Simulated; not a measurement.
# S4GeHgCu2, r2SCAN0: a self-consistent calculation at fixed positions

Program: an electronic-structure code (development build), plane waves with its own PAW datasets. The cell is strained, with displaced atoms. It was generated, and needn't be a real material.

## Input

Lengths are in Å, energies in eV and positions fractional. Keys for the starting density, mixing and convergence are left out.

```yaml
crystal:
  lattice:
    - [-0.055724, 5.390061, -0.067455]
    - [5.30144, -0.055724, -0.02109]
    - [2.643117, 2.731966, -5.12771]
  atoms:
    - { symbol: S, position: [0.422986, 0.407495, 0.71369] }
    - { symbol: S, position: [0.580066, 0.095795, 0.283199] }
    - { symbol: S, position: [0.848076, 0.83732, 0.76007] }
    - { symbol: S, position: [0.144723, 0.59945, 0.265969] }
    - { symbol: Ge, position: [0.5021, 0.524197, 0.972865] }
    - { symbol: Hg, position: [0.997247, 0.986034, 0.000192] }
    - { symbol: Cu, position: [0.718449, 0.252371, 0.51994] }
    - { symbol: Cu, position: [0.233128, 0.750598, 0.542291] }
kpoints:
  mp_grid: { grid: [2, 2, 2], shift: [0, 0, 0] }
magnetization:
  spin_polarized: false
scf:
  occupations: { method: fermi_dirac, width: 0.0168 }
hamiltonian:
  pseudopotentials: { kind: paw }
  xc: r2scan0
basis:
  ecutwfc: 500
```

## Result

The hybrid ran on the mesh above. Its free energy and density were then corrected to a 4×4×4 mesh, by adding the change that an r2SCAN run showed between the two meshes.

- Free energy: -35009.1183 eV per cell, -4376.1398 eV per atom (its zero depends on the PAW datasets)
- Valence electrons: 96
- k-points at the start of the run: 8
- Spin: not polarised

Electrons near each atom are the smooth valence density's integral over a sphere (radii in Å: S 1.32, Ge 1.40, Hg 1.40, Cu 1.40). The spheres may overlap, only waves up to 11 Å⁻¹ are summed, and the values aren't ionic charges.

| Atom | Electrons |
|---|---|
| S 1 | 5.84 |
| S 2 | 5.59 |
| S 3 | 5.91 |
| S 4 | 5.53 |
| Ge 5 | 13.58 |
| Hg 6 | 18.77 |
| Cu 7 | 19.07 |
| Cu 8 | 19.24 |

Long-wave Fourier components of the smooth valence density, as the integral over the cell of the density times exp(-iG·r), in electrons:

| h k l | d, Å | Re | Im |
|---|---|---|---|
| 0 0 1 | 5.082 | -7.30 | 8.53 |
| 1 0 1 | 4.811 | 7.35 | -1.30 |
| 0 1 1 | 4.716 | 1.73 | 1.36 |
| 1 0 0 | 4.711 | 0.57 | 0.40 |
| 0 1 0 | 4.684 | 3.19 | 4.53 |
| 1 -1 0 | 3.819 | -6.21 | -4.65 |
| 1 1 1 | 3.740 | -6.33 | 3.68 |
| 1 -1 1 | 3.071 | 52.6 | 11.8 |
| 1 1 2 | 3.046 | 50.5 | -14.9 |
| 1 -1 -1 | 3.036 | 49.2 | -1.32 |
| 1 1 0 | 2.979 | 49.6 | 13.4 |
| 1 0 2 | 2.901 | -1.73 | -1.17 |
| 0 1 2 | 2.866 | 6.56 | -1.74 |
| 0 1 -1 | 2.844 | 6.25 | 5.72 |

This state isn't known to be the ground state.
